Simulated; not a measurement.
# MoF3K, B3LYP: a self-consistent calculation at fixed positions

Program: an electronic-structure code (development build), plane waves with its own PAW datasets. The cell is a known structure type with other elements put in, at an estimated volume. It was generated, and needn't be a real material.

## Input

Lengths are in Å, energies in eV and positions fractional. Keys for the starting density, mixing and convergence are left out.

```yaml
crystal:
  lattice:
    - [4.149428, 0.0, 0.0]
    - [0.0, 4.149428, 0.0]
    - [0.0, 0.0, 4.149428]
  atoms:
    - { symbol: Mo, position: [0.5, 0.5, 0.5] }
    - { symbol: F, position: [0.5, 0.5, 0.0] }
    - { symbol: F, position: [0.0, 0.5, 0.5] }
    - { symbol: F, position: [0.5, 0.0, 0.5] }
    - { symbol: K, position: [0.0, 0.0, 0.0] }
kpoints:
  mp_grid: { grid: [3, 3, 3], shift: [0, 0, 0] }
magnetization:
  spin_polarized: false
scf:
  occupations: { method: fermi_dirac }
hamiltonian:
  pseudopotentials: { kind: paw }
  xc: b3lyp
basis:
  ecutwfc: 420
```

## Result

The hybrid ran on the mesh above. Its free energy and density were then corrected to a 4×4×4 mesh, by adding the change that a BLYP run showed between the two meshes.

- Free energy: -8944.6357 eV per cell, -1788.9271 eV per atom (its zero depends on the PAW datasets)
- Valence electrons: 44
- k-points at the start of the run: 4
- Spin: not polarised

Electrons near each atom are the smooth valence density's integral over a sphere (radii in Å: Mo 1.40, F 0.96, K 1.40). The spheres may overlap, only waves up to 11 Å⁻¹ are summed, and the values aren't ionic charges.

| Atom | Electrons |
|---|---|
| Mo 1 | 12.93 |
| F 2 | 6.80 |
| F 3 | 6.80 |
| F 4 | 6.80 |
| K 5 | 7.84 |

Long-wave Fourier components of the smooth valence density, as its integral over the cell times exp(-iG·r), in electrons:

| h k l | d, Å | Re | Im |
|---|---|---|---|
| 0 0 1 | 4.149 | -9.87 | 0.00 |
| 0 1 0 | 4.149 | -9.87 | 0.00 |
| 1 0 0 | 4.149 | -9.87 | 0.00 |
| 0 1 1 | 2.934 | 7.11 | 0.00 |
| 0 1 -1 | 2.934 | 7.11 | 0.00 |
| 1 0 1 | 2.934 | 7.11 | 0.00 |
| 1 0 -1 | 2.934 | 7.11 | 0.00 |
| 1 1 0 | 2.934 | 7.11 | 0.00 |
| 1 -1 0 | 2.934 | 7.11 | 0.00 |
| 1 1 1 | 2.396 | 12.2 | 0.00 |
| 1 1 -1 | 2.396 | 12.2 | 0.00 |
| 1 -1 1 | 2.396 | 12.2 | 0.00 |
| 1 -1 -1 | 2.396 | 12.2 | 0.00 |
| 0 0 2 | 2.075 | 20.3 | 0.00 |

This state isn't known to be the ground state.
